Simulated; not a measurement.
# Hf2, r2SCAN: a self-consistent calculation at fixed positions

Program: an electronic-structure code (development build), plane waves with its own PAW datasets. The cell is a known structure type with other elements put in, then strained and with its atoms displaced. It was generated, and needn't be a real material.

## Input

Lengths are in Å, energies in eV and positions fractional. Keys for the starting density, mixing and convergence are left out.

```yaml
crystal:
  lattice:
    - [1.754818, 2.823327, -0.043592]
    - [-1.680372, 2.780346, -0.030333]
    - [-0.02111, -0.067953, 5.260337]
  atoms:
    - { symbol: Hf, position: [0.360004, 0.249005, 0.250232] }
    - { symbol: Hf, position: [0.77065, 0.700882, 0.714047] }
kpoints:
  mp_grid: { grid: [6, 6, 4], shift: [0.0, 0.5, 0.0] }
magnetization:
  spin_polarized: false
scf:
  occupations: { method: methfessel_paxton, width: 0.02 }
  lower_state_search: "off"
hamiltonian:
  pseudopotentials: { kind: paw }
  xc: r2scan
basis:
  ecutwfc: 500
```

## Result

- Free energy: -31465.6312 eV per cell, -15732.8156 eV per atom (its zero depends on the PAW datasets)
- Energy extrapolated to zero smearing: -31465.6311 eV per cell
- Valence electrons: 52
- k-points at the start of the run: 72
- Spin: not polarised

Electrons near each atom are the smooth valence density's integral over a sphere (radii in Å: Hf 1.40). The spheres may overlap, only waves up to 11 Å⁻¹ are summed, and the values aren't ionic charges.

| Atom | Electrons |
|---|---|
| Hf 1 | 23.82 |
| Hf 2 | 23.82 |

Long-wave Fourier components of the smooth valence density, as its integral over the cell times exp(-iG·r), in electrons:

| h k l | d, Å | Re | Im |
|---|---|---|---|
| 0 0 1 | 5.259 | -5.08 | -0.57 |
| 1 0 0 | 2.962 | -8.76 | 3.81 |
| 0 1 0 | 2.895 | -5.09 | -0.81 |
| 1 1 0 | 2.800 | -29.0 | 7.50 |
| 0 0 2 | 2.629 | -29.8 | -6.81 |
| 1 0 -1 | 2.603 | 26.7 | -15.4 |
| 1 0 1 | 2.559 | -27.1 | 8.34 |
| 0 1 -1 | 2.544 | 30.6 | 1.38 |
| 0 1 1 | 2.528 | -28.3 | -7.83 |
| 1 1 -1 | 2.499 | -8.75 | 3.35 |
| 1 1 1 | 2.446 | 15.2 | -2.15 |
| 1 0 -2 | 1.986 | 1.15 | -0.85 |
| 0 1 -2 | 1.953 | -1.67 | 0.11 |
| 1 0 2 | 1.947 | 11.3 | -2.13 |

This state isn't known to be the ground state.
